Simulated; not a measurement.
# Ir4Y2, a composed functional: a self-consistent calculation at fixed positions

Program: an electronic-structure code (development build), plane waves with its own PAW datasets. The cell is a known structure type with other elements put in, then strained and with its atoms displaced. It was generated, and needn't be a real material.

## Input

Lengths are in Å, energies in eV and positions fractional. Keys for the starting density, mixing and convergence are left out.

```yaml
crystal:
  lattice:
    - [0.054818, 3.896774, 3.933529]
    - [3.698156, 0.049499, 3.938848]
    - [3.67994, 3.883876, 0.067715]
  atoms:
    - { symbol: Ir, position: [0.634139, 0.621513, 0.63336] }
    - { symbol: Ir, position: [0.134506, 0.619577, 0.619702] }
    - { symbol: Ir, position: [0.627923, 0.640547, 0.106945] }
    - { symbol: Ir, position: [0.659429, 0.101964, 0.609323] }
    - { symbol: "Y", position: [0.998525, 0.022317, 0.980395] }
    - { symbol: "Y", position: [0.257268, 0.243493, 0.2465] }
kpoints:
  mp_grid: { grid: [3, 3, 3], shift: [0, 0, 0] }
magnetization:
  spin_polarized: false
scf:
  occupations: { method: fermi_dirac, width: 0.0927 }
hamiltonian:
  pseudopotentials: { kind: paw }
  xc:
    exchange: pbe
    correlation: pbe
    exx: { coeff: 0.335, omega: 0.284 }
basis:
  ecutwfc: 420
```

## Result

The hybrid ran on the mesh above. Its free energy and density were then corrected to a 4×4×4 mesh, by adding the change that a PBE run showed between the two meshes.

- Free energy: -55458.8971 eV per cell, -9243.1495 eV per atom (its zero depends on the PAW datasets)
- Valence electrons: 90
- k-points at the start of the run: 14
- Spin: not polarised

Electrons near each atom are the smooth valence density's integral over a sphere (radii in Å: Ir 1.40, Y 1.40). The spheres may overlap, only waves up to 11 Å⁻¹ are summed, and the values aren't ionic charges.

| Atom | Electrons |
|---|---|
| Ir 1 | 16.13 |
| Ir 2 | 16.14 |
| Ir 3 | 16.16 |
| Ir 4 | 16.16 |
| Y 5 | 8.88 |
| Y 6 | 8.86 |

Long-wave Fourier components of the smooth valence density, as its integral over the cell times exp(-iG·r), in electrons:

| h k l | d, Å | Re | Im |
|---|---|---|---|
| 1 1 1 | 4.460 | -10.3 | -12.5 |
| 0 1 0 | 4.385 | -9.29 | 11.9 |
| 1 0 0 | 4.373 | -9.14 | 13.2 |
| 0 0 1 | 4.357 | -10.7 | 12.4 |
| 1 1 0 | 3.901 | -0.72 | -0.81 |
| 1 0 1 | 3.865 | -3.67 | 1.13 |
| 0 1 1 | 3.661 | -2.57 | -0.83 |
| 2 1 1 | 2.768 | 9.19 | -0.22 |
| 0 1 -1 | 2.724 | 9.09 | 1.07 |
| 1 2 1 | 2.696 | 8.96 | -1.88 |
| 1 1 2 | 2.671 | 8.84 | 2.42 |
| 1 -1 0 | 2.645 | 9.19 | 4.22 |
| 1 0 -1 | 2.644 | 8.35 | -1.57 |
| 2 2 1 | 2.362 | 14.0 | -15.3 |

This state isn't known to be the ground state.
